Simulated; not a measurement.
# S8PbMo6, a composed functional: a self-consistent calculation at fixed positions

Program: an electronic-structure code (development build), plane waves with its own PAW datasets. The cell is disordered. It was generated, and needn't be a real material.

## Input

Lengths are in Å, energies in eV and positions fractional. Keys for the starting density, mixing and convergence are left out.

```yaml
crystal:
  lattice:
    - [6.357642, -0.608686, 0.273918]
    - [-1.360706, 7.349903, 0.557394]
    - [-1.361934, 0.638545, 6.401893]
  atoms:
    - { symbol: S, position: [0.515169, 0.50235, 0.022815] }
    - { symbol: S, position: [0.577301, 0.604915, 0.664726] }
    - { symbol: S, position: [0.446727, 0.616336, 0.310931] }
    - { symbol: S, position: [0.866658, 0.698055, 0.926521] }
    - { symbol: S, position: [0.703281, 0.303137, 0.282004] }
    - { symbol: S, position: [0.029509, 0.108405, 0.905206] }
    - { symbol: S, position: [0.365159, 0.112999, 0.134376] }
    - { symbol: S, position: [0.981196, 0.319874, 0.581343] }
    - { symbol: Pb, position: [0.701487, 0.91812, 0.122803] }
    - { symbol: Mo, position: [0.902124, 0.94544, 0.561681] }
    - { symbol: Mo, position: [0.989617, 0.66288, 0.340655] }
    - { symbol: Mo, position: [0.105097, 0.381316, 0.13826] }
    - { symbol: Mo, position: [0.232771, 0.694115, 0.773662] }
    - { symbol: Mo, position: [0.352504, 0.200067, 0.511227] }
    - { symbol: Mo, position: [0.696599, 0.286259, 0.859337] }
kpoints:
  mp_grid: { grid: [3, 3, 3], shift: [0.5, 0.0, 0.5] }
magnetization:
  spin_polarized: false
scf:
  occupations: { method: fermi_dirac }
  lower_state_search: "off"
hamiltonian:
  pseudopotentials: { kind: paw }
  xc: { exchange: r2scan, correlation: pbe }
basis:
  ecutwfc: 500
```

## Result

- Free energy: -48950.7569 eV per cell, -3263.3838 eV per atom (its zero depends on the PAW datasets)
- Energy extrapolated to zero smearing: -48950.5006 eV per cell
- Valence electrons: 146
- k-points at the start of the run: 14
- Spin: not polarised

Electrons near each atom are the smooth valence density's integral over a sphere (radii in Å: S 1.32, Pb 1.40, Mo 1.40). The spheres may overlap, only waves up to 11 Å⁻¹ are summed, and the values aren't ionic charges.

| Atom | Electrons |
|---|---|
| S 1 | 5.53 |
| S 2 | 5.42 |
| S 3 | 5.39 |
| S 4 | 5.44 |
| S 5 | 5.41 |
| S 6 | 5.43 |
| S 7 | 5.30 |
| S 8 | 5.35 |
| Pb 9 | 12.12 |
| Mo 10 | 12.26 |
| Mo 11 | 12.24 |
| Mo 12 | 12.35 |
| Mo 13 | 12.17 |
| Mo 14 | 12.18 |
| Mo 15 | 12.36 |

Long-wave Fourier components of the smooth valence density, as its integral over the cell times exp(-iG·r), in electrons:

| h k l | d, Å | Re | Im |
|---|---|---|---|
| 0 1 0 | 7.114 | -7.06 | -4.38 |
| 0 0 1 | 6.386 | 3.08 | -3.19 |
| 1 0 0 | 6.106 | 12.2 | 6.71 |
| 1 -1 0 | 5.319 | 3.42 | 1.62 |
| 0 1 1 | 5.203 | -7.06 | -0.11 |
| 1 0 -1 | 4.718 | -7.40 | 10.9 |
| 1 -1 -1 | 4.657 | -15.6 | 15.6 |
| 0 1 -1 | 4.401 | -5.26 | -5.60 |
| 1 0 1 | 4.160 | -5.07 | 6.42 |
| 1 1 0 | 4.159 | -0.92 | 19.8 |
| 1 -1 1 | 3.685 | -5.72 | 9.10 |
| 0 2 0 | 3.557 | -15.5 | -3.31 |
| 1 1 1 | 3.505 | 6.43 | 22.6 |
| 1 1 -1 | 3.466 | -3.70 | -32.9 |

This state isn't known to be the ground state.
